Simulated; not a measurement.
# Y2Si2O7, PBE: a self-consistent calculation at fixed positions

Program: an electronic-structure code (development build), plane waves with its own PAW datasets. The cell is disordered. It was generated, and needn't be a real material.

## Input

Lengths are in Å, energies in eV and positions fractional. Keys for the starting density, mixing and convergence are left out.

```yaml
crystal:
  lattice:
    - [5.738565, 0.753639, -1.179408]
    - [0.12666, 5.203834, -0.238624]
    - [-0.480247, -0.344864, 5.477306]
  atoms:
    - { symbol: "Y", position: [0.407829, 0.937741, 0.864521] }
    - { symbol: "Y", position: [0.779589, 0.746241, 0.457279] }
    - { symbol: Si, position: [0.032567, 0.199688, 0.443554] }
    - { symbol: Si, position: [0.281626, 0.532364, 0.432116] }
    - { symbol: O, position: [0.399016, 0.425666, 0.093] }
    - { symbol: O, position: [0.648689, 0.25197, 0.327593] }
    - { symbol: O, position: [0.142214, 0.54829, 0.836122] }
    - { symbol: O, position: [0.978116, 0.922089, 0.944768] }
    - { symbol: O, position: [0.226659, 0.89611, 0.253577] }
    - { symbol: O, position: [0.993394, 0.35817, 0.083279] }
    - { symbol: O, position: [0.582745, 0.268815, 0.639671] }
kpoints:
  mp_grid: { grid: [3, 4, 4], shift: [0.0, 0.5, 0.5] }
magnetization:
  spin_polarized: false
scf:
  occupations: { method: fermi_dirac }
  lower_state_search: "off"
hamiltonian:
  pseudopotentials: { kind: paw }
  xc: pbe
basis:
  ecutwfc: 420
```

## Result

- Free energy: -12926.8557 eV per cell, -1175.1687 eV per atom (its zero depends on the PAW datasets)
- Energy extrapolated to zero smearing: -12926.7339 eV per cell
- Valence electrons: 72
- k-points at the start of the run: 24
- Spin: not polarised

Electrons near each atom are the smooth valence density's integral over a sphere (radii in Å: Y 1.40, Si 1.40, O 0.95). The spheres may overlap, only waves up to 11 Å⁻¹ are summed, and the values aren't ionic charges.

| Atom | Electrons |
|---|---|
| Y 1 | 8.61 |
| Y 2 | 8.66 |
| Si 3 | 3.20 |
| Si 4 | 3.16 |
| O 5 | 5.40 |
| O 6 | 5.43 |
| O 7 | 5.35 |
| O 8 | 5.31 |
| O 9 | 5.45 |
| O 10 | 5.35 |
| O 11 | 5.39 |

Long-wave Fourier components of the smooth valence density, as the integral over the cell of the density times exp(-iG·r), in electrons:

| h k l | d, Å | Re | Im |
|---|---|---|---|
| 1 0 0 | 5.599 | -0.41 | -4.46 |
| 0 0 1 | 5.258 | 3.92 | -3.07 |
| 0 1 0 | 5.132 | 0.48 | -0.96 |
| 1 0 -1 | 4.512 | 3.02 | -11.7 |
| 1 1 0 | 4.066 | 2.76 | 6.87 |
| 0 1 -1 | 3.803 | 3.88 | -2.64 |
| 1 1 -1 | 3.708 | 5.53 | 3.10 |
| 0 1 1 | 3.555 | -2.80 | 1.50 |
| 1 -1 0 | 3.552 | -5.47 | -5.88 |
| 1 0 1 | 3.390 | 7.16 | -14.4 |
| 1 -1 -1 | 3.140 | -1.74 | 9.96 |
| 1 1 1 | 2.880 | -2.99 | -6.93 |
| 2 0 -1 | 2.819 | 12.1 | 0.94 |
| 2 0 0 | 2.800 | 2.93 | -1.15 |

This state isn't known to be the ground state.
